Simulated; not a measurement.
# Ti2O4, r2SCAN with spin-orbit coupling: a self-consistent calculation at fixed positions

Program: an electronic-structure code (development build), plane waves with its own PAW datasets. The cell matches entry 1530151 of the Crystallography Open Database, at 1.000 times its volume per atom.

## Input

Lengths are in Å, energies in eV and positions fractional. Keys for the starting density, mixing and convergence are left out.

```yaml
crystal:
  lattice:
    - [-1.89, 1.89, 4.755]
    - [1.89, -1.89, 4.755]
    - [1.89, 1.89, -4.755]
  atoms:
    - { symbol: Ti, position: [0.0, 0.0, 0.0], spin: 1, spin_axis: [0.34649, 0.34649, -0.87172] }
    - { symbol: Ti, position: [0.75, 0.25, 0.5], spin: 1, spin_axis: [0.34649, 0.34649, -0.87172] }
    - { symbol: O, position: [0.1775, 0.1775, 0.0] }
    - { symbol: O, position: [0.9275, 0.4275, 0.5] }
    - { symbol: O, position: [0.5725, 0.0725, 0.5] }
    - { symbol: O, position: [0.8225, 0.8225, 0.0] }
kpoints:
  mp_grid: { grid: [5, 5, 7], shift: [0.0, 0.0, 0.5] }
magnetization:
  noncollinear: true
  spin_orbit: true
scf:
  occupations: { method: fermi_dirac }
hamiltonian:
  pseudopotentials: { kind: paw_fr }
  xc: r2scan
basis:
  ecutwfc: 500
```

## Result

- Free energy: -7286.3341 eV per cell, -1214.3890 eV per atom (its zero depends on the PAW datasets)
- Energy extrapolated to zero smearing: -7286.3341 eV per cell
- Valence electrons: 48
- k-points at the start of the run: 54
- Spin: spinor wavefunctions, with every site's spin moment under 0.01 μB

Electrons near each atom are the smooth valence density's integral over a sphere (radii in Å: Ti 1.40, O 0.95). The spheres may overlap, only waves up to 11 Å⁻¹ are summed, and the values aren't ionic charges.

| Atom | Electrons |
|---|---|
| Ti 1 | 13.00 |
| Ti 2 | 13.00 |
| O 3 | 5.94 |
| O 4 | 5.94 |
| O 5 | 5.94 |
| O 6 | 5.94 |

Long-wave Fourier components of the smooth valence density, as its integral over the cell times exp(-iG·r), in electrons:

| h k l | d, Å | Re | Im |
|---|---|---|---|
| 1 0 -1 | 3.513 | 12.3 | -12.3 |
| 0 1 0 | 3.513 | 12.3 | -12.3 |
| 0 1 -1 | 3.513 | 12.3 | 12.3 |
| 1 0 0 | 3.513 | 12.3 | 12.3 |
| 2 1 -2 | 2.429 | -1.66 | -1.66 |
| 1 2 -2 | 2.429 | -1.66 | 1.66 |
| 1 2 -1 | 2.429 | -1.66 | -1.66 |
| 2 1 -1 | 2.429 | -1.66 | 1.66 |
| 2 2 -2 | 2.377 | 7.75 | 0.00 |
| 2 0 -1 | 2.330 | 2.41 | 0.00 |
| 0 2 -1 | 2.330 | 2.41 | 0.00 |
| 1 1 0 | 2.330 | 2.41 | 0.00 |
| 1 1 -2 | 2.330 | 2.41 | 0.00 |
| 1 -1 1 | 1.890 | 20.6 | 0.00 |

This state isn't known to be the ground state.
